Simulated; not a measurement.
# Ag6K2Se4, PBE: a self-consistent calculation at fixed positions

Program: an electronic-structure code (development build), plane waves with its own PAW datasets. The cell is a crystal's, with a point defect. It was generated, and needn't be a real material.

## Input

Lengths are in Å, energies in eV and positions fractional. Keys for the starting density, mixing and convergence are left out.

```yaml
crystal:
  lattice:
    - [-0.066464, 4.464386, 0.071412]
    - [8.456131, -2.358102, 0.103595]
    - [3.698821, -0.185998, -7.78152]
  atoms:
    - { symbol: Ag, position: [0.713199, 0.398109, 0.555542] }
    - { symbol: Ag, position: [0.3275, 0.668968, 0.39131] }
    - { symbol: K, position: [0.136772, 0.267455, 0.935547] }
    - { symbol: K, position: [0.865229, 0.746021, 0.021762] }
    - { symbol: Ag, position: [0.642885, 0.159571, 0.376517] }
    - { symbol: Ag, position: [0.390396, 0.825064, 0.670546] }
    - { symbol: Se, position: [0.464242, 0.008504, 0.784245] }
    - { symbol: Se, position: [0.518521, 0.944604, 0.237741] }
    - { symbol: Se, position: [0.240281, 0.403848, 0.290312] }
    - { symbol: Ag, position: [0.779002, 0.612565, 0.710137] }
    - { symbol: Ag, position: [0.992734, 0.069298, 0.628391] }
    - { symbol: Se, position: [0.937633, 0.835975, 0.457284] }
kpoints:
  mp_grid: { grid: [4, 3, 3], shift: [0.0, 0.0, 0.5] }
magnetization:
  spin_polarized: true
scf:
  occupations: { method: fermi_dirac }
hamiltonian:
  pseudopotentials: { kind: paw }
  xc: pbe
total_charge: -1
basis:
  ecutwfc: 420
```

## Result

- Free energy: -70483.7837 eV per cell, -5873.6486 eV per atom (its zero depends on the PAW datasets)
- Energy extrapolated to zero smearing: -70483.7050 eV per cell
- Valence electrons: 197
- k-points at the start of the run: 19
- Spin: collinear, with every site's spin moment under 0.01 μB

Electrons near each atom are the smooth valence density's integral over a sphere (radii in Å: Ag 1.40, K 1.40, Se 1.40). The spheres may overlap, only waves up to 11 Å⁻¹ are summed, and the values aren't ionic charges.

| Atom | Electrons |
|---|---|
| Ag 1 | 17.96 |
| Ag 2 | 18.35 |
| K 3 | 7.83 |
| K 4 | 7.86 |
| Ag 5 | 18.08 |
| Ag 6 | 18.47 |
| Se 7 | 15.46 |
| Se 8 | 15.39 |
| Se 9 | 14.91 |
| Ag 10 | 18.33 |
| Ag 11 | 18.19 |
| Se 12 | 15.26 |

Long-wave Fourier components of the smooth valence density, as its integral over the cell times exp(-iG·r), in electrons:

| h k l | d, Å | Re | Im |
|---|---|---|---|
| 0 0 1 | 7.838 | -66.9 | 11.3 |
| 0 1 0 | 7.667 | 20.6 | 18.4 |
| 0 1 1 | 7.158 | -10.8 | 3.59 |
| 0 1 -1 | 4.610 | 11.1 | -14.0 |
| 1 -1 0 | 4.299 | -20.5 | 3.17 |
| 0 1 2 | 4.281 | -5.37 | -10.3 |
| 1 0 0 | 4.268 | -18.4 | 9.91 |
| 0 2 1 | 4.196 | 13.0 | 10.1 |
| 1 -1 -1 | 4.029 | -17.7 | -5.50 |
| 0 0 2 | 3.919 | -21.1 | 4.08 |
| 1 0 1 | 3.887 | -13.3 | -2.35 |
| 0 2 0 | 3.833 | 2.26 | 4.84 |
| 1 0 -1 | 3.624 | 17.2 | -22.6 |
| 0 2 2 | 3.579 | -19.2 | -11.3 |

This state isn't known to be the ground state.
